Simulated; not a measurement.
# Sb2O8Li6F, a composed functional: a self-consistent calculation at fixed positions

Program: an electronic-structure code (development build), plane waves with its own PAW datasets. The cell is a crystal's, with a point defect. It was generated, and needn't be a real material.

## Input

Lengths are in Å, energies in eV and positions fractional. Keys for the starting density, mixing and convergence are left out.

```yaml
crystal:
  lattice:
    - [5.233319, 0.000349, -0.000933]
    - [0.000413, 6.191092, 0.001098]
    - [-1.687073, 0.000764, 4.940181]
  atoms:
    - { symbol: Sb, position: [0.004156, 0.182603, 0.276473] }
    - { symbol: Sb, position: [0.020471, 0.838337, 0.783397] }
    - { symbol: O, position: [0.221619, 0.104612, 0.018202] }
    - { symbol: O, position: [0.787598, 0.091018, 0.513882] }
    - { symbol: O, position: [0.772765, 0.881376, 0.990644] }
    - { symbol: O, position: [0.278155, 0.926029, 0.517525] }
    - { symbol: O, position: [0.794966, 0.366795, 0.041539] }
    - { symbol: O, position: [0.225985, 0.360357, 0.499919] }
    - { symbol: O, position: [0.240386, 0.636787, 0.973446] }
    - { symbol: O, position: [0.759571, 0.626206, 0.513985] }
    - { symbol: Li, position: [0.970626, 0.622015, 0.262591] }
    - { symbol: Li, position: [0.981291, 0.424611, 0.741027] }
    - { symbol: Li, position: [0.507151, 0.137182, 0.737597] }
    - { symbol: Li, position: [0.464816, 0.891556, 0.260296] }
    - { symbol: Li, position: [0.483161, 0.423235, 0.245293] }
    - { symbol: Li, position: [0.512968, 0.5625, 0.746972] }
    - { symbol: F, position: [0.403412, 0.139238, 0.384681] }
kpoints:
  mp_grid: { grid: [4, 3, 4], shift: [0.0, 0.0, 0.0] }
magnetization:
  spin_polarized: false
scf:
  occupations: { method: tetrahedron }
  lower_state_search: "off"
hamiltonian:
  pseudopotentials: { kind: paw }
  xc: { exchange: pbe, correlation: pbe }
basis:
  ecutwfc: 420
```

## Result

- Free energy: -19542.4180 eV per cell, -1149.5540 eV per atom (its zero depends on the PAW datasets)
- Valence electrons: 103
- k-points at the start of the run: 26
- Spin: not polarised

Electrons near each atom are the smooth valence density's integral over a sphere (radii in Å: Sb 1.40, O 0.95, Li 1.40, F 0.96). The spheres may overlap, only waves up to 11 Å⁻¹ are summed, and the values aren't ionic charges.

| Atom | Electrons |
|---|---|
| Sb 1 | 14.61 |
| Sb 2 | 13.97 |
| O 3 | 5.71 |
| O 4 | 5.70 |
| O 5 | 5.68 |
| O 6 | 5.64 |
| O 7 | 5.85 |
| O 8 | 5.92 |
| O 9 | 5.85 |
| O 10 | 5.70 |
| Li 11 | 3.38 |
| Li 12 | 3.75 |
| Li 13 | 4.02 |
| Li 14 | 4.15 |
| Li 15 | 3.19 |
| Li 16 | 3.07 |
| F 17 | 6.94 |

Long-wave Fourier components of the smooth valence density, as its integral over the cell times exp(-iG·r), in electrons:

| h k l | d, Å | Re | Im |
|---|---|---|---|
| 0 1 0 | 6.191 | 14.4 | -6.07 |
| 1 0 0 | 4.952 | 18.6 | -5.32 |
| 0 0 1 | 4.940 | -5.16 | -3.49 |
| 1 0 -1 | 4.252 | 7.32 | -0.69 |
| 1 1 0 | 3.868 | 0.12 | -2.97 |
| 1 -1 0 | 3.867 | 6.80 | -6.32 |
| 0 1 1 | 3.862 | -23.0 | 6.61 |
| 0 1 -1 | 3.861 | 16.6 | 9.53 |
| 1 -1 -1 | 3.505 | -12.7 | 1.10 |
| 1 1 -1 | 3.505 | 25.3 | -3.32 |
| 0 2 0 | 3.095 | -3.02 | -4.66 |
| 1 0 1 | 3.040 | 4.40 | 4.44 |
| 1 1 1 | 2.729 | -5.05 | 7.79 |
| 1 -1 1 | 2.728 | 7.01 | 1.11 |

This state isn't known to be the ground state.
